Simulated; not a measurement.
# CuEuO2, PBE +U: a self-consistent calculation at fixed positions

Program: an electronic-structure code (development build), plane waves with its own PAW datasets. The cell matches entry 9008173 of the Crystallography Open Database, at 0.990 times its volume per atom.

## Input

Lengths are in Å, energies in eV and positions fractional. Keys for the starting density, mixing and convergence are left out.

```yaml
crystal:
  lattice:
    - [1.80865538, 1.04422694, 5.67010971]
    - [-1.80865538, 1.04422694, 5.67010971]
    - [0.0, -2.08845387, 5.67010971]
  atoms:
    - { symbol: Cu, position: [0.0, 0.0, 0.0] }
    - { symbol: Eu, position: [0.5, 0.5, 0.5] }
    - { symbol: O, position: [0.108, 0.108, 0.108] }
    - { symbol: O, position: [0.892, 0.892, 0.892] }
kpoints:
  mp_grid: { grid: [6, 6, 6], shift: [0.5, 0.5, 0.5] }
magnetization:
  spin_polarized: true
scf:
  occupations: { method: gaussian, width: 0.0611 }
hamiltonian:
  pseudopotentials: { kind: paw }
  xc: pbe
  hubbard:
    projectors: atomic
    sites:
      - { species: Cu, l: d, u_eff: 6.35 }
      - { species: Eu, l: f, u_eff: 4.79 }
basis:
  ecutwfc: 420
```

## Result

- Free energy: -16528.1351 eV per cell, -4132.0338 eV per atom (its zero depends on the PAW datasets)
- Energy extrapolated to zero smearing: -16528.1351 eV per cell
- Valence electrons: 48
- k-points at the start of the run: 28
- Spin: collinear
- Total spin moment of the cell: about 6.0 μB

Electrons near each atom are the smooth valence density's integral over a sphere (radii in Å: Cu 1.40, Eu 1.40, O 0.95). The spheres may overlap, only waves up to 11 Å⁻¹ are summed, and the values aren't ionic charges. The spin moments are the program's own, from other spheres that don't overlap.

| Atom | Electrons | Spin moment, μB |
|---|---|---|
| Cu 1 | 19.01 | -0.01 |
| Eu 2 | 14.78 | 5.92 |
| O 3 | 5.73 | -0.05 |
| O 4 | 5.73 | -0.05 |

Long-wave Fourier components of the smooth valence density, as its integral over the cell times exp(-iG·r), in electrons:

| h k l | d, Å | Re | Im |
|---|---|---|---|
| 1 1 1 | 5.670 | -1.56 | 0.00 |
| 0 0 1 | 3.081 | 12.1 | 0.00 |
| 0 1 0 | 3.081 | 12.1 | 0.00 |
| 1 0 0 | 3.081 | 12.1 | 0.00 |
| 1 1 0 | 2.940 | 25.7 | 0.00 |
| 0 1 1 | 2.940 | 25.7 | 0.00 |
| 1 0 1 | 2.940 | 25.7 | 0.00 |
| 2 2 2 | 2.835 | 18.2 | 0.00 |
| 1 2 1 | 2.522 | 14.2 | 0.00 |
| 2 1 1 | 2.522 | 14.2 | 0.00 |
| 1 1 2 | 2.522 | 14.2 | 0.00 |
| 2 2 1 | 2.304 | -1.61 | 0.00 |
| 1 2 2 | 2.304 | -1.61 | 0.00 |
| 2 1 2 | 2.304 | -1.61 | 0.00 |

This state isn't known to be the ground state.
